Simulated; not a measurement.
# K2TeBr6, r2SCAN: a self-consistent calculation at fixed positions

Program: an electronic-structure code (development build), plane waves with its own PAW datasets. The cell is a known structure type with other elements put in, at an estimated volume, with no exact symmetry. It was generated, and needn't be a real material.

## Input

Lengths are in Å, energies in eV and positions fractional. Keys for the starting density, mixing and convergence are left out.

```yaml
crystal:
  lattice:
    - [0.03395325, 5.49526364, 5.62231096]
    - [5.41192843, 0.12156358, 5.53470063]
    - [5.46923965, 5.46496452, 0.06425236]
  atoms:
    - { symbol: K, position: [0.281812, 0.24383, 0.236927] }
    - { symbol: K, position: [0.733387, 0.79063, 0.751406] }
    - { symbol: Te, position: [0.032596, 0.013439, 0.978007] }
    - { symbol: Br, position: [0.750835, 0.284599, 0.21153] }
    - { symbol: Br, position: [0.284289, 0.688055, 0.250336] }
    - { symbol: Br, position: [0.274231, 0.791892, 0.707461] }
    - { symbol: Br, position: [0.690895, 0.244279, 0.771244] }
    - { symbol: Br, position: [0.237847, 0.257772, 0.747702] }
    - { symbol: Br, position: [0.756363, 0.766613, 0.232984] }
kpoints:
  mp_grid: { grid: [3, 3, 3], shift: [0.0, 0.5, 0.0] }
magnetization:
  spin_polarized: false
scf:
  occupations: { method: methfessel_paxton, width: 0.0261 }
  lower_state_search: "off"
hamiltonian:
  pseudopotentials: { kind: paw }
  xc: r2scan
basis:
  ecutwfc: 500
```

## Result

- Free energy: -26846.4106 eV per cell, -2982.9345 eV per atom (its zero depends on the PAW datasets)
- Energy extrapolated to zero smearing: -26846.4106 eV per cell
- Valence electrons: 76
- k-points at the start of the run: 14
- Spin: not polarised

Electrons near each atom are the smooth valence density's integral over a sphere (radii in Å: K 1.40, Te 1.40, Br 1.40). The spheres may overlap, only waves up to 11 Å⁻¹ are summed, and the values aren't ionic charges.

| Atom | Electrons |
|---|---|
| K 1 | 7.78 |
| K 2 | 7.77 |
| Te 3 | 13.77 |
| Br 4 | 6.05 |
| Br 5 | 6.01 |
| Br 6 | 6.06 |
| Br 7 | 6.01 |
| Br 8 | 6.11 |
| Br 9 | 6.04 |

Long-wave Fourier components of the smooth valence density, as its integral over the cell times exp(-iG·r), in electrons:

| h k l | d, Å | Re | Im |
|---|---|---|---|
| 1 1 1 | 6.392 | 13.8 | -1.94 |
| 1 0 0 | 6.337 | 7.52 | -2.58 |
| 0 0 1 | 6.293 | 15.3 | 1.72 |
| 0 1 0 | 6.204 | 14.3 | -1.82 |
| 1 1 0 | 5.545 | 8.22 | -1.12 |
| 0 1 1 | 5.423 | 9.37 | 2.90 |
| 1 0 1 | 5.417 | 9.52 | 1.90 |
| 2 1 1 | 3.930 | 14.5 | -9.70 |
| 1 0 -1 | 3.886 | 13.8 | -0.48 |
| 1 2 1 | 3.868 | 13.6 | 1.28 |
| 1 1 2 | 3.865 | 14.9 | -3.51 |
| 0 1 -1 | 3.822 | 13.7 | -9.16 |
| 1 -1 0 | 3.801 | 14.9 | -0.22 |
| 2 2 1 | 3.357 | 8.66 | -5.36 |

This state isn't known to be the ground state.
